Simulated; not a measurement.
# MnI, a composed functional: a self-consistent calculation at fixed positions

Program: an electronic-structure code (development build), plane waves with its own PAW datasets. The system is an isolated atom, molecule or cluster in a periodic box.

## Input

Lengths are in Å, energies in eV and positions fractional. Keys for the starting density, mixing and convergence are left out.

```yaml
crystal:
  lattice:
    - [13.865793, 0.0, 0.0]
    - [0.0, 10.493464, 0.0]
    - [0.0, 0.0, 12.684626]
  atoms:
    - { symbol: Mn, position: [0.073942, 0.882287, 0.162252] }
    - { symbol: I, position: [0.898892, 0.77422, 0.068864] }
kpoints:
  mp_grid: { grid: [1, 1, 1], shift: [0.0, 0.0, 0.0] }
magnetization:
  spin_polarized: false
scf:
  occupations: { method: fermi_dirac }
  lower_state_search: "off"
hamiltonian:
  pseudopotentials: { kind: paw }
  xc: { exchange: { rpbe: 0.13, rpw86: 0.87 }, correlation: pbe }
basis:
  ecutwfc: 420
```

## Result

- Free energy: -11474.4808 eV per cell, -5737.2404 eV per atom (its zero depends on the PAW datasets)
- Energy extrapolated to zero smearing: -11474.1478 eV per cell
- Valence electrons: 32
- k-points at the start of the run: 1
- Spin: not polarised

Electrons near each atom are the smooth valence density's integral over a sphere (radii in Å: Mn 1.40, I 1.40). The spheres may overlap, only waves up to 11 Å⁻¹ are summed, and the values aren't ionic charges.

| Atom | Electrons |
|---|---|
| Mn 1 | 13.71 |
| I 2 | 14.97 |

Long-wave Fourier components of the smooth valence density, as its integral over the cell times exp(-iG·r), in electrons:

| h k l | d, Å | Re | Im |
|---|---|---|---|
| 1 0 0 | 13.866 | 26.5 | 3.52 |
| 0 0 1 | 12.685 | 22.7 | -19.2 |
| 0 1 0 | 10.493 | 12.9 | 25.8 |
| 1 0 1 | 9.359 | 17.2 | -10.9 |
| 1 0 -1 | 9.359 | 19.7 | 21.6 |
| 1 1 0 | 8.367 | 6.06 | 18.0 |
| 1 -1 0 | 8.367 | 16.2 | -24.2 |
| 0 1 1 | 8.085 | 22.1 | 9.40 |
| 0 1 -1 | 8.085 | -6.96 | 28.7 |
| 1 1 1 | 6.985 | 9.45 | 6.21 |
| 1 1 -1 | 6.985 | -8.49 | 22.5 |
| 1 -1 1 | 6.985 | -2.92 | -25.2 |
| 1 -1 -1 | 6.985 | 27.7 | -7.76 |
| 2 0 0 | 6.933 | 12.9 | 3.79 |

This state isn't known to be the ground state.
